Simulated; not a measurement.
# Na2Gd2S4, PBE: a self-consistent calculation at fixed positions

Program: an electronic-structure code (development build), plane waves with its own PAW datasets. The cell is strained, with displaced atoms. It was generated, and needn't be a real material.

## Input

Lengths are in Å, energies in eV and positions fractional. Keys for the starting density, mixing and convergence are left out.

```yaml
crystal:
  lattice:
    - [5.961803, 3.40834, 0.040267]
    - [-1.983455, 3.401737, 0.034414]
    - [1.992099, 1.204498, 6.452487]
  atoms:
    - { symbol: Na, position: [0.979078, 0.948451, 0.996007] }
    - { symbol: Na, position: [0.495842, 0.579174, 0.024598] }
    - { symbol: Gd, position: [0.937404, 0.370595, 0.472485] }
    - { symbol: Gd, position: [0.457986, 0.879239, 0.554698] }
    - { symbol: S, position: [0.256005, 0.434546, 0.746665] }
    - { symbol: S, position: [0.760153, 0.954293, 0.783737] }
    - { symbol: S, position: [0.26259, 0.969689, 0.221029] }
    - { symbol: S, position: [0.739428, 0.424463, 0.267209] }
kpoints:
  mp_grid: { grid: [3, 5, 3], shift: [0.0, 0.0, 0.5] }
magnetization:
  spin_polarized: false
scf:
  occupations: { method: fermi_dirac }
  lower_state_search: "off"
hamiltonian:
  pseudopotentials: { kind: paw }
  xc: pbe
basis:
  ecutwfc: 420
```

## Result

- Free energy: -25242.0202 eV per cell, -3155.2525 eV per atom (its zero depends on the PAW datasets)
- Energy extrapolated to zero smearing: -25241.1812 eV per cell
- Valence electrons: 78
- k-points at the start of the run: 23
- Spin: not polarised

Electrons near each atom are the smooth valence density's integral over a sphere (radii in Å: Na 1.40, Gd 1.40, S 1.32). The spheres may overlap, only waves up to 11 Å⁻¹ are summed, and the values aren't ionic charges.

| Atom | Electrons |
|---|---|
| Na 1 | 8.44 |
| Na 2 | 8.58 |
| Gd 3 | 16.01 |
| Gd 4 | 15.96 |
| S 5 | 5.51 |
| S 6 | 5.39 |
| S 7 | 5.31 |
| S 8 | 5.54 |

Long-wave Fourier components of the smooth valence density, as its integral over the cell times exp(-iG·r), in electrons:

| h k l | d, Å | Re | Im |
|---|---|---|---|
| 1 0 0 | 6.446 | -1.34 | 2.73 |
| 0 0 1 | 6.438 | -12.3 | 1.49 |
| 1 0 1 | 5.628 | 2.35 | -6.40 |
| 0 1 0 | 3.937 | 1.51 | 3.86 |
| 1 0 -1 | 3.928 | -1.92 | 3.08 |
| 2 0 1 | 3.387 | -5.71 | -10.2 |
| 0 1 1 | 3.385 | -2.05 | 12.0 |
| 1 0 2 | 3.384 | -4.90 | 16.1 |
| 1 -1 0 | 3.381 | -7.41 | 12.2 |
| 1 1 0 | 3.339 | 2.65 | -20.4 |
| 0 1 -1 | 3.333 | 6.20 | 1.71 |
| 1 1 1 | 3.231 | 10.9 | 13.8 |
| 2 0 0 | 3.223 | 18.9 | 16.4 |
| 1 -1 1 | 3.221 | 20.4 | -5.01 |

This state isn't known to be the ground state.
